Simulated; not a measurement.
# Ca2Al2Cl8O4, PBE: a self-consistent calculation at fixed positions

Program: an electronic-structure code (development build), plane waves with its own PAW datasets. The cell is a known structure type with other elements put in, then strained and with its atoms displaced. It was generated, and needn't be a real material.

## Input

Lengths are in Å, energies in eV and positions fractional. Keys for the starting density, mixing and convergence are left out.

```yaml
crystal:
  lattice:
    - [5.917152, 0.05447, 0.007388]
    - [-2.728702, 7.617829, -0.012951]
    - [-0.716208, -1.986787, 7.963639]
  atoms:
    - { symbol: Ca, position: [0.357666, 0.38143, 0.207408] }
    - { symbol: Ca, position: [0.635302, 0.604731, 0.768606] }
    - { symbol: Al, position: [0.965125, 0.816812, 0.338789] }
    - { symbol: Al, position: [0.995817, 0.197016, 0.650812] }
    - { symbol: Cl, position: [0.257134, 0.700516, 0.30742] }
    - { symbol: Cl, position: [0.787627, 0.315733, 0.736738] }
    - { symbol: Cl, position: [0.186932, 0.026933, 0.225572] }
    - { symbol: Cl, position: [0.794617, 0.997158, 0.785121] }
    - { symbol: Cl, position: [0.740211, 0.679443, 0.10705] }
    - { symbol: Cl, position: [0.24262, 0.312143, 0.872822] }
    - { symbol: Cl, position: [0.236683, 0.384455, 0.548588] }
    - { symbol: Cl, position: [0.797001, 0.635843, 0.46394] }
    - { symbol: O, position: [0.767046, 0.245637, 0.153002] }
    - { symbol: O, position: [0.209432, 0.765627, 0.832109] }
    - { symbol: O, position: [0.249238, 0.018738, 0.604066] }
    - { symbol: O, position: [0.761799, 0.004508, 0.404655] }
kpoints:
  mp_grid: { grid: [3, 3, 3], shift: [0.5, 0.5, 0.5] }
magnetization:
  spin_polarized: false
scf:
  occupations: { method: fermi_dirac }
  lower_state_search: "off"
hamiltonian:
  pseudopotentials: { kind: paw }
  xc: pbe
basis:
  ecutwfc: 420
```

## Result

- Free energy: -15614.3005 eV per cell, -975.8938 eV per atom (its zero depends on the PAW datasets)
- Energy extrapolated to zero smearing: -15613.8712 eV per cell
- Valence electrons: 106
- k-points at the start of the run: 14
- Spin: not polarised

Electrons near each atom are the smooth valence density's integral over a sphere (radii in Å: Ca 1.40, Al 1.40, Cl 1.28, O 0.95). The spheres may overlap, only waves up to 11 Å⁻¹ are summed, and the values aren't ionic charges.

| Atom | Electrons |
|---|---|
| Ca 1 | 8.30 |
| Ca 2 | 8.33 |
| Al 3 | 2.98 |
| Al 4 | 3.45 |
| Cl 5 | 6.25 |
| Cl 6 | 6.45 |
| Cl 7 | 6.22 |
| Cl 8 | 6.20 |
| Cl 9 | 6.36 |
| Cl 10 | 6.39 |
| Cl 11 | 6.37 |
| Cl 12 | 6.39 |
| O 13 | 5.16 |
| O 14 | 5.15 |
| O 15 | 5.23 |
| O 16 | 5.30 |

Long-wave Fourier components of the smooth valence density, as its integral over the cell times exp(-iG·r), in electrons:

| h k l | d, Å | Re | Im |
|---|---|---|---|
| 0 0 1 | 7.962 | -5.59 | 2.09 |
| 0 1 0 | 7.415 | -5.08 | -1.78 |
| 0 1 -1 | 6.232 | -6.94 | -1.11 |
| 1 0 0 | 5.512 | 2.56 | 0.12 |
| 1 -1 0 | 5.443 | 17.5 | 0.48 |
| 1 0 -1 | 4.930 | 1.84 | 0.47 |
| 0 1 1 | 4.869 | -2.68 | -3.46 |
| 1 -1 1 | 4.524 | -2.35 | -1.59 |
| 1 -1 -1 | 4.463 | 2.83 | 0.42 |
| 1 0 1 | 4.216 | -8.48 | 2.61 |
| 0 0 2 | 3.981 | -22.3 | -0.16 |
| 0 1 -2 | 3.927 | 13.3 | -0.23 |
| 1 1 0 | 3.822 | 4.52 | -0.53 |
| 1 1 -1 | 3.822 | -5.77 | -0.33 |

This state isn't known to be the ground state.
